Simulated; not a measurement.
# Sr4Be2Zn6, r2SCAN: a self-consistent calculation at fixed positions

Program: an electronic-structure code (development build), plane waves with its own PAW datasets. The cell is a known structure type with other elements put in, at an estimated volume. It was generated, and needn't be a real material.

## Input

Lengths are in Å, energies in eV and positions fractional. Keys for the starting density, mixing and convergence are left out.

```yaml
crystal:
  lattice:
    - [5.986898, 0.0, 0.0]
    - [2.689765, 5.623044, 0.0]
    - [2.60919, 1.047799, 6.379659]
  atoms:
    - { symbol: Sr, position: [0.34312, 0.05436, 0.80488] }
    - { symbol: Sr, position: [0.65688, 0.94564, 0.19512] }
    - { symbol: Sr, position: [0.08398, 0.68416, 0.67076] }
    - { symbol: Sr, position: [0.91602, 0.31584, 0.32924] }
    - { symbol: Be, position: [0.35986, 0.55818, 0.18368] }
    - { symbol: Be, position: [0.64014, 0.44182, 0.81632] }
    - { symbol: Zn, position: [0.129, 0.8568, 0.2391] }
    - { symbol: Zn, position: [0.871, 0.1432, 0.7609] }
    - { symbol: Zn, position: [0.309, 0.4133, 0.9924] }
    - { symbol: Zn, position: [0.691, 0.5867, 0.0076] }
    - { symbol: Zn, position: [0.3997, 0.3369, 0.4122] }
    - { symbol: Zn, position: [0.6003, 0.6631, 0.5878] }
kpoints:
  mp_grid: { grid: [4, 3, 3], shift: [0.5, 0.5, 0.0] }
magnetization:
  spin_polarized: false
scf:
  occupations: { method: fermi_dirac }
  lower_state_search: "off"
hamiltonian:
  pseudopotentials: { kind: paw }
  xc: r2scan
basis:
  ecutwfc: 500
```

## Result

- Free energy: -34350.4726 eV per cell, -2862.5394 eV per atom (its zero depends on the PAW datasets)
- Energy extrapolated to zero smearing: -34350.3726 eV per cell
- Valence electrons: 116
- k-points at the start of the run: 18
- Spin: not polarised

Electrons near each atom are the smooth valence density's integral over a sphere (radii in Å: Sr 1.40, Be 1.31, Zn 1.40). The spheres may overlap, only waves up to 11 Å⁻¹ are summed, and the values aren't ionic charges.

| Atom | Electrons |
|---|---|
| Sr 1 | 8.25 |
| Sr 2 | 8.25 |
| Sr 3 | 8.28 |
| Sr 4 | 8.28 |
| Be 5 | 3.47 |
| Be 6 | 3.47 |
| Zn 7 | 11.61 |
| Zn 8 | 11.61 |
| Zn 9 | 11.75 |
| Zn 10 | 11.75 |
| Zn 11 | 11.64 |
| Zn 12 | 11.64 |

Long-wave Fourier components of the smooth valence density, as its integral over the cell times exp(-iG·r), in electrons:

| h k l | d, Å | Re | Im |
|---|---|---|---|
| 0 0 1 | 6.380 | 3.75 | 0.00 |
| 0 1 0 | 5.549 | -10.6 | 0.00 |
| 1 0 0 | 5.176 | -7.25 | 0.00 |
| 1 1 1 | 4.838 | 4.13 | 0.00 |
| 1 0 1 | 4.735 | -6.36 | 0.00 |
| 1 1 0 | 4.734 | 7.83 | 0.00 |
| 0 1 1 | 4.569 | -0.13 | 0.00 |
| 0 1 -1 | 3.886 | -3.48 | 0.00 |
| 1 0 -1 | 3.553 | 5.78 | 0.00 |
| 1 1 2 | 3.334 | -20.9 | 0.00 |
| 1 -1 0 | 3.244 | 17.7 | 0.00 |
| 1 1 -1 | 3.233 | -10.9 | 0.00 |
| 0 0 2 | 3.190 | -5.99 | 0.00 |
| 1 0 2 | 3.147 | -15.1 | 0.00 |

This state isn't known to be the ground state.
